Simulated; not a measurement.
# S, r2SCAN: a self-consistent calculation at fixed positions

Program: an electronic-structure code (development build), plane waves with its own PAW datasets. The system is an isolated atom, molecule or cluster in a periodic box.

## Input

Lengths are in Å, energies in eV and positions fractional. Keys for the starting density, mixing and convergence are left out.

```yaml
crystal:
  lattice:
    - [11.077472, 0.0, 0.0]
    - [0.0, 10.669569, 0.0]
    - [0.0, 0.0, 10.416462]
  atoms:
    - { symbol: S, position: [0.5, 0.5, 0.5], spin: 2.0 }
kpoints:
  mp_grid: { grid: [1, 1, 1], shift: [0.0, 0.0, 0.0] }
magnetization:
  spin_polarized: true
scf:
  occupations: { method: fermi_dirac }
hamiltonian:
  pseudopotentials: { kind: paw }
  xc: r2scan
basis:
  ecutwfc: 500
```

## Result

- Free energy: -902.8624 eV per cell, -902.8624 eV per atom (its zero depends on the PAW datasets)
- Energy extrapolated to zero smearing: -902.8607 eV per cell
- Valence electrons: 6
- k-points at the start of the run: 1 (the crystal's symmetry wasn't imposed)
- Spin: collinear
- Total spin moment of the cell: about 2.0 μB

Electrons near each atom are the smooth valence density's integral over a sphere (radii in Å: S 1.32). The spheres may overlap, only waves up to 11 Å⁻¹ are summed, and the values aren't ionic charges. The spin moments are the program's own, from other spheres that don't overlap.

| Atom | Electrons | Spin moment, μB |
|---|---|---|
| S 1 | 4.71 | 2.00 |

Long-wave Fourier components of the smooth valence density, as its integral over the cell times exp(-iG·r), in electrons:

| h k l | d, Å | Re | Im |
|---|---|---|---|
| 1 0 0 | 11.078 | -5.59 | 0.00 |
| 0 1 0 | 10.670 | -5.58 | 0.00 |
| 0 0 1 | 10.416 | -5.59 | 0.00 |
| 1 1 0 | 7.685 | 5.28 | 0.00 |
| 1 -1 0 | 7.685 | 5.12 | 0.00 |
| 1 0 1 | 7.588 | 5.24 | 0.00 |
| 1 0 -1 | 7.588 | 5.19 | 0.00 |
| 0 1 1 | 7.453 | 5.18 | 0.00 |
| 0 1 -1 | 7.453 | 5.22 | 0.00 |
| 1 1 1 | 6.184 | -4.93 | 0.00 |
| 1 1 -1 | 6.184 | -4.92 | 0.00 |
| 1 -1 1 | 6.184 | -4.82 | 0.00 |
| 1 -1 -1 | 6.184 | -4.73 | 0.00 |
| 2 0 0 | 5.539 | 4.53 | 0.00 |

This state isn't known to be the ground state.
